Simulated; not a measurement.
# ZnO4C4Cr4, a composed functional: a self-consistent calculation at fixed positions

Program: an electronic-structure code (development build), plane waves with its own PAW datasets. The cell is disordered. It was generated, and needn't be a real material.

## Input

Lengths are in Å, energies in eV and positions fractional. Keys for the starting density, mixing and convergence are left out.

```yaml
crystal:
  lattice:
    - [6.102037, -0.214947, 0.269042]
    - [0.514363, 5.906389, 0.186675]
    - [0.047281, -1.268223, 4.768204]
  atoms:
    - { symbol: Zn, position: [0.583334, 0.205404, 0.252797] }
    - { symbol: O, position: [0.531588, 0.44948, 0.674628] }
    - { symbol: O, position: [0.038554, 0.974965, 0.2644] }
    - { symbol: C, position: [0.739251, 0.818559, 0.533511] }
    - { symbol: C, position: [0.35503, 0.883255, 0.208168] }
    - { symbol: Cr, position: [0.690738, 0.602649, 0.090635] }
    - { symbol: Cr, position: [0.055405, 0.760427, 0.790112] }
    - { symbol: Cr, position: [0.32681, 0.123861, 0.698267] }
    - { symbol: Cr, position: [0.859443, 0.205767, 0.684677] }
    - { symbol: C, position: [0.419787, 0.704426, 0.524234] }
    - { symbol: C, position: [0.955546, 0.285686, 0.189128] }
    - { symbol: O, position: [0.289149, 0.510634, 0.979386] }
    - { symbol: O, position: [0.590417, 0.909774, 0.888909] }
kpoints:
  mp_grid: { grid: [3, 3, 4], shift: [0.5, 0.0, 0.5] }
magnetization:
  spin_polarized: false
scf:
  occupations: { method: fermi_dirac, width: 0.0756 }
  lower_state_search: "off"
hamiltonian:
  pseudopotentials: { kind: paw }
  xc: { exchange: rpbe, correlation: pbe }
basis:
  ecutwfc: 420
```

## Result

- Free energy: -20107.6664 eV per cell, -1546.7436 eV per atom (its zero depends on the PAW datasets)
- Energy extrapolated to zero smearing: -20107.4815 eV per cell
- Valence electrons: 108
- k-points at the start of the run: 18
- Spin: not polarised

Electrons near each atom are the smooth valence density's integral over a sphere (radii in Å: Zn 1.40, O 0.95, C 1.06, Cr 1.40). The spheres may overlap, only waves up to 11 Å⁻¹ are summed, and the values aren't ionic charges.

| Atom | Electrons |
|---|---|
| Zn 1 | 11.16 |
| O 2 | 5.43 |
| O 3 | 5.37 |
| C 4 | 3.28 |
| C 5 | 3.16 |
| Cr 6 | 12.89 |
| Cr 7 | 12.73 |
| Cr 8 | 12.81 |
| Cr 9 | 12.87 |
| C 10 | 3.19 |
| C 11 | 3.13 |
| O 12 | 5.34 |
| O 13 | 5.46 |

Long-wave Fourier components of the smooth valence density, as its integral over the cell times exp(-iG·r), in electrons:

| h k l | d, Å | Re | Im |
|---|---|---|---|
| 1 0 0 | 6.086 | -8.08 | 8.65 |
| 0 1 0 | 5.766 | 7.55 | -3.26 |
| 0 0 1 | 4.795 | 6.37 | 15.1 |
| 1 1 0 | 4.337 | 9.89 | -0.80 |
| 0 1 -1 | 4.187 | -10.5 | 7.78 |
| 1 -1 0 | 4.050 | 1.77 | -13.0 |
| 1 0 1 | 3.912 | 8.97 | 10.8 |
| 1 0 -1 | 3.636 | -11.0 | -5.93 |
| 1 -1 1 | 3.475 | 2.08 | -1.94 |
| 1 1 -1 | 3.425 | -1.10 | 1.17 |
| 0 1 1 | 3.331 | -10.7 | 15.5 |
| 2 0 0 | 3.043 | 3.42 | -3.41 |
| 1 1 1 | 3.042 | -9.84 | -0.94 |
| 0 2 0 | 2.883 | -12.1 | -15.0 |

This state isn't known to be the ground state.
